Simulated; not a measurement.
# Cu2Si2Ho2, PBE: a self-consistent calculation at fixed positions

Program: an electronic-structure code (development build), plane waves with its own PAW datasets. The cell matches entry 1542218 of the Crystallography Open Database, at 0.975 times its volume per atom.

## Input

Lengths are in Å, energies in eV and positions fractional. Keys for the starting density, mixing and convergence are left out.

```yaml
crystal:
  lattice:
    - [4.101552, 0.0, 0.0]
    - [-2.050776, 3.552051, 0.0]
    - [0.0, 0.0, 7.291979]
  atoms:
    - { symbol: Cu, position: [0.3333, 0.6667, 0.25] }
    - { symbol: Cu, position: [0.6666, 0.3333, 0.75] }
    - { symbol: Si, position: [0.3333, 0.6667, 0.75] }
    - { symbol: Si, position: [0.6666, 0.3333, 0.25] }
    - { symbol: Ho, position: [0.0, 0.0, 0.0] }
    - { symbol: Ho, position: [0.0, 0.0, 0.5] }
kpoints:
  mp_grid: { grid: [5, 5, 3], shift: [0.0, 0.0, 0.0] }
magnetization:
  spin_polarized: false
scf:
  occupations: { method: fermi_dirac }
  lower_state_search: "off"
hamiltonian:
  pseudopotentials: { kind: paw }
  xc: pbe
basis:
  ecutwfc: 420
```

## Result

- Free energy: -37159.2310 eV per cell, -6193.2052 eV per atom (its zero depends on the PAW datasets)
- Energy extrapolated to zero smearing: -37158.5583 eV per cell
- Valence electrons: 88
- k-points at the start of the run: 18
- Spin: not polarised

Electrons near each atom are the smooth valence density's integral over a sphere (radii in Å: Cu 1.40, Si 1.40, Ho 1.40). The spheres may overlap, only waves up to 11 Å⁻¹ are summed, and the values aren't ionic charges.

| Atom | Electrons |
|---|---|
| Cu 1 | 18.84 |
| Cu 2 | 18.84 |
| Si 3 | 3.52 |
| Si 4 | 3.52 |
| Ho 5 | 19.00 |
| Ho 6 | 19.00 |

Long-wave Fourier components of the smooth valence density, as its integral over the cell times exp(-iG·r), in electrons:

| h k l | d, Å | Re | Im |
|---|---|---|---|
| 0 0 2 | 3.646 | -4.36 | 0.00 |
| 0 1 0 | 3.552 | 12.9 | 0.00 |
| 1 0 0 | 3.552 | 12.8 | -0.01 |
| 1 -1 0 | 3.552 | 12.8 | -0.01 |
| 0 1 1 | 3.193 | 23.6 | 0.00 |
| 0 1 -1 | 3.193 | -23.6 | 0.00 |
| 1 0 1 | 3.193 | -23.6 | -0.01 |
| 1 0 -1 | 3.193 | 23.6 | 0.01 |
| 1 -1 1 | 3.193 | 23.6 | 0.01 |
| 1 -1 -1 | 3.193 | -23.6 | -0.01 |
| 0 1 2 | 2.544 | 37.8 | 0.00 |
| 0 1 -2 | 2.544 | 37.8 | 0.00 |
| 1 0 2 | 2.544 | 37.8 | 0.00 |
| 1 0 -2 | 2.544 | 37.8 | 0.00 |

This state isn't known to be the ground state.
